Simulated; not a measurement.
# Pb2Sb2O4I2, a composed functional: a self-consistent calculation at fixed positions

Program: an electronic-structure code (development build), plane waves with its own PAW datasets. The cell is a slab in vacuum. It was generated, and needn't be a real material.

## Input

Lengths are in Å, energies in eV and positions fractional. Keys for the starting density, mixing and convergence are left out.

```yaml
crystal:
  lattice:
    - [6.039294, 0.0, 0.0]
    - [2.922195, 6.437678, 0.0]
    - [0.0, 0.0, 14.278952]
  atoms:
    - { symbol: Pb, position: [0.365826, 0.229956, 0.243148] }
    - { symbol: Pb, position: [0.610537, 0.760617, 0.046361] }
    - { symbol: Sb, position: [0.060869, 0.839876, 0.24451] }
    - { symbol: Sb, position: [0.919832, 0.148605, 0.047462] }
    - { symbol: O, position: [0.204471, 0.998488, 0.347382] }
    - { symbol: O, position: [0.770748, 0.006238, 0.144246] }
    - { symbol: O, position: [0.762463, 0.002294, 0.339826] }
    - { symbol: O, position: [0.207886, 0.000393, 0.145048] }
    - { symbol: I, position: [0.735095, 0.507176, 0.245802] }
    - { symbol: I, position: [0.245178, 0.496538, 0.050714] }
kpoints:
  mp_grid: { grid: [4, 3, 1], shift: [0.0, 0.5, 0.0] }
magnetization:
  spin_polarized: false
scf:
  occupations: { method: cold, width: 0.2644 }
  lower_state_search: "off"
hamiltonian:
  pseudopotentials: { kind: paw }
  xc: { exchange: { slater: 0.11, b88: 0.89 }, correlation: pbe }
basis:
  ecutwfc: 420
```

## Result

- Free energy: -54038.9118 eV per cell, -5403.8912 eV per atom (its zero depends on the PAW datasets)
- Energy extrapolated to zero smearing: -54038.9224 eV per cell
- Valence electrons: 116
- k-points at the start of the run: 7
- Spin: not polarised

Electrons near each atom are the smooth valence density's integral over a sphere (radii in Å: Pb 1.40, Sb 1.40, O 0.95, I 1.40). The spheres may overlap, only waves up to 11 Å⁻¹ are summed, and the values aren't ionic charges.

| Atom | Electrons |
|---|---|
| Pb 1 | 11.75 |
| Pb 2 | 11.74 |
| Sb 3 | 12.98 |
| Sb 4 | 12.94 |
| O 5 | 5.35 |
| O 6 | 5.57 |
| O 7 | 5.38 |
| O 8 | 5.57 |
| I 9 | 15.02 |
| I 10 | 15.08 |

Long-wave Fourier components of the smooth valence density, as its integral over the cell times exp(-iG·r), in electrons:

| h k l | d, Å | Re | Im |
|---|---|---|---|
| 0 0 1 | 14.279 | 44.4 | -77.2 |
| 0 0 2 | 7.139 | -14.3 | -26.5 |
| 0 1 0 | 6.438 | 9.81 | 0.67 |
| 0 1 1 | 5.869 | -5.74 | -9.06 |
| 0 1 -1 | 5.869 | -5.69 | 10.4 |
| 1 0 0 | 5.499 | 9.57 | 0.39 |
| 1 1 0 | 5.436 | 8.83 | 0.70 |
| 1 0 1 | 5.132 | 3.90 | -7.91 |
| 1 0 -1 | 5.132 | 1.65 | 5.59 |
| 1 1 1 | 5.080 | 3.00 | -4.46 |
| 1 1 -1 | 5.080 | 2.65 | 7.32 |
| 0 1 2 | 4.781 | -5.38 | 4.41 |
| 0 1 -2 | 4.781 | -5.20 | -3.04 |
| 0 0 3 | 4.760 | 18.7 | 0.68 |

This state isn't known to be the ground state.
